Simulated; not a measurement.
# Er2, a composed functional: a self-consistent calculation at fixed positions

Program: an electronic-structure code (development build), plane waves with its own PAW datasets. The cell is a known structure type with other elements put in, at an estimated volume. It was generated, and needn't be a real material.

## Input

Lengths are in Å, energies in eV and positions fractional. Keys for the starting density, mixing and convergence are left out.

```yaml
crystal:
  lattice:
    - [1.774759, 3.073971, 0.0]
    - [-1.774759, 3.073971, 0.0]
    - [0.0, 0.0, 5.58335]
  atoms:
    - { symbol: Er, position: [0.33333, 0.33334, 0.25] }
    - { symbol: Er, position: [0.66666, 0.66667, 0.75] }
kpoints:
  mp_grid: { grid: [6, 6, 3], shift: [0.0, 0.0, 0.0] }
magnetization:
  spin_polarized: false
scf:
  occupations: { method: fermi_dirac, width: 0.1103 }
  lower_state_search: "off"
hamiltonian:
  pseudopotentials: { kind: paw }
  xc:
    exchange: { pbe: { weight: 1.0, kappa: 0.526, mu: 0.1521 } }
    correlation: pbe
basis:
  ecutwfc: 420
```

## Result

- Free energy: -23984.2856 eV per cell, -11992.1428 eV per atom (its zero depends on the PAW datasets)
- Energy extrapolated to zero smearing: -23983.6807 eV per cell
- Valence electrons: 44
- k-points at the start of the run: 14
- Spin: not polarised

Electrons near each atom are the smooth valence density's integral over a sphere (radii in Å: Er 1.40). The spheres may overlap, only waves up to 11 Å⁻¹ are summed, and the values aren't ionic charges.

| Atom | Electrons |
|---|---|
| Er 1 | 20.04 |
| Er 2 | 20.04 |

Long-wave Fourier components of the smooth valence density, as its integral over the cell times exp(-iG·r), in electrons:

| h k l | d, Å | Re | Im |
|---|---|---|---|
| 1 1 0 | 3.074 | -14.7 | 0.00 |
| 0 1 0 | 3.074 | -14.7 | 0.00 |
| 1 0 0 | 3.074 | -14.7 | 0.00 |
| 0 0 2 | 2.792 | -27.7 | 0.00 |
| 0 1 1 | 2.693 | -23.4 | 0.00 |
| 0 1 -1 | 2.693 | 23.4 | 0.00 |
| 1 0 1 | 2.693 | -23.4 | 0.00 |
| 1 0 -1 | 2.693 | 23.4 | 0.00 |
| 1 1 1 | 2.693 | 23.4 | 0.00 |
| 1 1 -1 | 2.693 | -23.4 | 0.00 |
| 0 1 2 | 2.067 | 10.7 | 0.00 |
| 0 1 -2 | 2.067 | 10.7 | 0.00 |
| 1 0 2 | 2.067 | 10.7 | 0.00 |
| 1 0 -2 | 2.067 | 10.7 | 0.00 |

This state isn't known to be the ground state.
